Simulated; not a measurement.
# Te6Ga6S, PBE: a self-consistent calculation at fixed positions

Program: an electronic-structure code (development build), plane waves with its own PAW datasets. The cell is a crystal's, with a point defect. It was generated, and needn't be a real material.

## Input

Lengths are in Å, energies in eV and positions fractional. Keys for the starting density, mixing and convergence are left out.

```yaml
crystal:
  lattice:
    - [0.024184, 4.05926, -0.023792]
    - [8.613207, -1.978012, 0.026202]
    - [-2.601612, 0.043631, -10.048705]
  atoms:
    - { symbol: Te, position: [0.454035, 0.948463, 0.192944] }
    - { symbol: Te, position: [0.5739, 0.107987, 0.82749] }
    - { symbol: Te, position: [0.09704, 0.327203, 0.533504] }
    - { symbol: Te, position: [0.817424, 0.713968, 0.482416] }
    - { symbol: Ga, position: [0.788009, 0.540544, 0.198459] }
    - { symbol: Ga, position: [0.274359, 0.540681, 0.809396] }
    - { symbol: Ga, position: [0.406269, 0.835244, 0.401361] }
    - { symbol: Ga, position: [0.579724, 0.114285, 0.567556] }
    - { symbol: Te, position: [0.121116, 0.300576, 0.157161] }
    - { symbol: Te, position: [0.924495, 0.672381, 0.825526] }
    - { symbol: Ga, position: [0.861641, 0.723382, 0.078551] }
    - { symbol: Ga, position: [0.105195, 0.27307, 0.926136] }
    - { symbol: S, position: [0.272553, 0.697367, 0.601334] }
kpoints:
  mp_grid: { grid: [5, 2, 2], shift: [0.0, 0.5, 0.0] }
magnetization:
  spin_polarized: false
scf:
  occupations: { method: fermi_dirac }
  lower_state_search: "off"
hamiltonian:
  pseudopotentials: { kind: paw }
  xc: pbe
basis:
  ecutwfc: 420
```

## Result

- Free energy: -65474.6498 eV per cell, -5036.5115 eV per atom (its zero depends on the PAW datasets)
- Energy extrapolated to zero smearing: -65474.5599 eV per cell
- Valence electrons: 180
- k-points at the start of the run: 10
- Spin: not polarised

Electrons near each atom are the smooth valence density's integral over a sphere (radii in Å: Te 1.40, Ga 1.40, S 1.32). The spheres may overlap, only waves up to 11 Å⁻¹ are summed, and the values aren't ionic charges.

| Atom | Electrons |
|---|---|
| Te 1 | 14.09 |
| Te 2 | 14.24 |
| Te 3 | 14.09 |
| Te 4 | 14.39 |
| Ga 5 | 11.96 |
| Ga 6 | 12.64 |
| Ga 7 | 12.30 |
| Ga 8 | 11.93 |
| Te 9 | 14.20 |
| Te 10 | 14.65 |
| Ga 11 | 12.09 |
| Ga 12 | 12.31 |
| S 13 | 5.55 |

Long-wave Fourier components of the smooth valence density, as its integral over the cell times exp(-iG·r), in electrons:

| h k l | d, Å | Re | Im |
|---|---|---|---|
| 0 0 1 | 10.044 | 2.41 | 2.20 |
| 0 1 0 | 8.346 | -9.96 | 9.35 |
| 0 1 -1 | 7.402 | -20.0 | -2.42 |
| 0 1 1 | 5.746 | 2.06 | -14.6 |
| 0 0 2 | 5.022 | 2.85 | -3.23 |
| 0 1 -2 | 4.881 | 14.6 | -4.67 |
| 0 2 -1 | 4.252 | -29.9 | -4.83 |
| 0 2 0 | 4.173 | -29.8 | -16.6 |
| 1 0 0 | 3.957 | 8.79 | -0.19 |
| 1 -1 0 | 3.931 | -19.2 | 6.36 |
| 0 1 2 | 3.891 | -6.15 | -3.21 |
| 1 -1 1 | 3.752 | 5.94 | -12.7 |
| 1 0 -1 | 3.744 | 9.47 | -3.11 |
| 0 2 -2 | 3.701 | -50.8 | 12.8 |

This state isn't known to be the ground state.
